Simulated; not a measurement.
# H4S2, PBE: a self-consistent calculation at fixed positions

Program: an electronic-structure code (development build), plane waves with its own PAW datasets. The cell is disordered. It was generated, and needn't be a real material.

## Input

Lengths are in Å, energies in eV and positions fractional. Keys for the starting density, mixing and convergence are left out.

```yaml
crystal:
  lattice:
    - [4.473555, 0.129809, 0.745983]
    - [-0.797233, 4.489863, 0.308766]
    - [0.79048, 0.323038, 4.824028]
  atoms:
    - { symbol: H, position: [0.660427, 0.171526, 0.514364] }
    - { symbol: H, position: [0.127261, 0.695816, 0.261969] }
    - { symbol: H, position: [0.119104, 0.042025, 0.457874] }
    - { symbol: H, position: [0.543899, 0.713101, 0.277499] }
    - { symbol: S, position: [0.99451, 0.154387, 0.985853] }
    - { symbol: S, position: [0.632855, 0.638675, 0.756682] }
kpoints:
  mp_grid: { grid: [4, 4, 4], shift: [0.5, 0.0, 0.0] }
magnetization:
  spin_polarized: false
scf:
  occupations: { method: fermi_dirac }
  lower_state_search: "off"
hamiltonian:
  pseudopotentials: { kind: paw }
  xc: pbe
basis:
  ecutwfc: 420
```

## Result

- Free energy: -1857.3959 eV per cell, -309.5660 eV per atom (its zero depends on the PAW datasets)
- Energy extrapolated to zero smearing: -1857.3362 eV per cell
- Valence electrons: 16
- k-points at the start of the run: 32
- Spin: not polarised

Electrons near each atom are the smooth valence density's integral over a sphere (radii in Å: H 0.66, S 1.32). The spheres may overlap, only waves up to 11 Å⁻¹ are summed, and the values aren't ionic charges.

| Atom | Electrons |
|---|---|
| H 1 | 0.39 |
| H 2 | 0.39 |
| H 3 | 0.38 |
| H 4 | 0.40 |
| S 5 | 4.74 |
| S 6 | 4.72 |

Long-wave Fourier components of the smooth valence density, as the integral over the cell of the density times exp(-iG·r), in electrons:

| h k l | d, Å | Re | Im |
|---|---|---|---|
| 0 0 1 | 4.580 | 2.62 | 2.83 |
| 0 1 0 | 4.475 | 0.34 | 0.35 |
| 1 0 0 | 4.227 | 1.21 | 2.78 |
| 1 0 1 | 3.824 | 0.28 | -1.91 |
| 0 1 1 | 3.483 | -0.09 | -3.58 |
| 1 -1 0 | 3.385 | 4.23 | 2.59 |
| 0 1 -1 | 2.978 | 1.30 | -0.21 |
| 1 -1 1 | 2.951 | 1.38 | 4.74 |
| 1 1 1 | 2.866 | 2.99 | -2.39 |
| 1 1 0 | 2.833 | 1.79 | -4.04 |
| 1 0 -1 | 2.683 | 3.64 | 1.14 |
| 1 -1 -1 | 2.540 | 1.08 | -0.24 |
| 1 0 2 | 2.383 | 2.63 | -0.43 |
| 0 0 2 | 2.290 | -0.06 | 0.59 |

This state isn't known to be the ground state.
